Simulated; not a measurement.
# Cu4I2, a composed functional: a self-consistent calculation at fixed positions

Program: an electronic-structure code (development build), plane waves with its own PAW datasets. The cell is a known structure type with other elements put in, then strained and with its atoms displaced. It was generated, and needn't be a real material.

## Input

Lengths are in Å, energies in eV and positions fractional. Keys for the starting density, mixing and convergence are left out.

```yaml
crystal:
  lattice:
    - [2.317958, 4.018079, -0.038747]
    - [-2.419078, 4.076461, -0.026083]
    - [-0.015432, -0.045609, 5.695666]
  atoms:
    - { symbol: Cu, position: [0.28111, 0.381313, 0.269767] }
    - { symbol: Cu, position: [0.735358, 0.664915, 0.763475] }
    - { symbol: Cu, position: [0.983739, 0.043073, 0.02977] }
    - { symbol: Cu, position: [0.047601, 0.962056, 0.506005] }
    - { symbol: I, position: [0.360881, 0.319979, 0.733727] }
    - { symbol: I, position: [0.602699, 0.719633, 0.246395] }
kpoints:
  mp_grid: { grid: [5, 4, 3], shift: [0.0, 0.5, 0.0] }
magnetization:
  spin_polarized: false
scf:
  occupations: { method: fermi_dirac }
  lower_state_search: "off"
hamiltonian:
  pseudopotentials: { kind: paw }
  xc:
    exchange: { pbe: { weight: 1.0, kappa: 0.802, mu: 0.1344 } }
    correlation: pbesol
basis:
  ecutwfc: 420
```

## Result

- Free energy: -41256.9773 eV per cell, -6876.1629 eV per atom (its zero depends on the PAW datasets)
- Energy extrapolated to zero smearing: -41256.9460 eV per cell
- Valence electrons: 110
- k-points at the start of the run: 30
- Spin: not polarised

Electrons near each atom are the smooth valence density's integral over a sphere (radii in Å: Cu 1.40, I 1.40). The spheres may overlap, only waves up to 11 Å⁻¹ are summed, and the values aren't ionic charges.

| Atom | Electrons |
|---|---|
| Cu 1 | 18.43 |
| Cu 2 | 18.40 |
| Cu 3 | 18.21 |
| Cu 4 | 18.27 |
| I 5 | 15.14 |
| I 6 | 15.13 |

Long-wave Fourier components of the smooth valence density, as its integral over the cell times exp(-iG·r), in electrons:

| h k l | d, Å | Re | Im |
|---|---|---|---|
| 0 0 1 | 5.695 | -2.12 | -2.59 |
| 0 1 0 | 4.132 | 3.59 | 3.43 |
| 1 1 0 | 4.046 | -0.07 | 0.74 |
| 1 0 0 | 4.044 | 9.19 | -4.94 |
| 0 1 -1 | 3.350 | 4.38 | -2.57 |
| 0 1 1 | 3.340 | -2.82 | -5.32 |
| 1 1 -1 | 3.324 | -1.76 | 1.22 |
| 1 0 -1 | 3.317 | 15.6 | 9.10 |
| 1 0 1 | 3.277 | -13.4 | 11.1 |
| 1 1 1 | 3.273 | 1.59 | -11.5 |
| 0 0 2 | 2.848 | -19.4 | -2.73 |
| 1 2 0 | 2.369 | 64.0 | -13.9 |
| 1 -1 0 | 2.368 | 58.6 | 3.46 |
| 0 1 -2 | 2.348 | 45.9 | 4.78 |

This state isn't known to be the ground state.
